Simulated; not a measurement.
# IH3, r2SCAN: a self-consistent calculation at fixed positions

Program: an electronic-structure code (development build), plane waves with its own PAW datasets. The system is an isolated atom, molecule or cluster in a periodic box.

## Input

Lengths are in Å, energies in eV and positions fractional. Keys for the starting density, mixing and convergence are left out.

```yaml
crystal:
  lattice:
    - [11.620084, 0.0, 0.0]
    - [0.0, 11.620084, 0.0]
    - [0.0, 0.0, 11.620084]
  atoms:
    - { symbol: I, position: [0.5, 0.5, 0.5] }
    - { symbol: H, position: [0.623099414, 0.5, 0.550571309] }
    - { symbol: H, position: [0.438450293, 0.60660722, 0.550571309] }
    - { symbol: H, position: [0.438450293, 0.39339278, 0.550571309] }
kpoints:
  mp_grid: { grid: [1, 1, 1], shift: [0.0, 0.0, 0.0] }
magnetization:
  spin_polarized: false
scf:
  occupations: { method: fermi_dirac }
  lower_state_search: "off"
hamiltonian:
  pseudopotentials: { kind: paw }
  xc: r2scan
basis:
  ecutwfc: 500
```

## Result

- Free energy: -7566.4394 eV per cell, -1891.6099 eV per atom (its zero depends on the PAW datasets)
- Energy extrapolated to zero smearing: -7566.2538 eV per cell
- Valence electrons: 20
- k-points at the start of the run: 1
- Spin: not polarised

Electrons near each atom are the smooth valence density's integral over a sphere (radii in Å: I 1.40, H 0.66). The spheres may overlap, only waves up to 11 Å⁻¹ are summed, and the values aren't ionic charges.

| Atom | Electrons |
|---|---|
| I 1 | 15.54 |
| H 2 | 0.74 |
| H 3 | 0.74 |
| H 4 | 0.74 |

Long-wave Fourier components of the smooth valence density, as its integral over the cell times exp(-iG·r), in electrons:

| h k l | d, Å | Re | Im |
|---|---|---|---|
| 0 0 1 | 11.620 | -19.0 | 0.91 |
| 0 1 0 | 11.620 | -18.6 | 0.00 |
| 1 0 0 | 11.620 | -18.6 | -0.07 |
| 0 1 1 | 8.217 | 17.8 | -0.73 |
| 0 1 -1 | 8.217 | 17.8 | 0.73 |
| 1 0 1 | 8.217 | 17.8 | -0.67 |
| 1 0 -1 | 8.217 | 17.8 | 0.79 |
| 1 1 0 | 8.217 | 17.4 | -0.12 |
| 1 -1 0 | 8.217 | 17.4 | -0.12 |
| 1 1 1 | 6.709 | -16.7 | 0.69 |
| 1 1 -1 | 6.709 | -16.7 | -0.46 |
| 1 -1 1 | 6.709 | -16.7 | 0.69 |
| 1 -1 -1 | 6.709 | -16.7 | -0.46 |
| 0 0 2 | 5.810 | 16.5 | -1.58 |

This state isn't known to be the ground state.
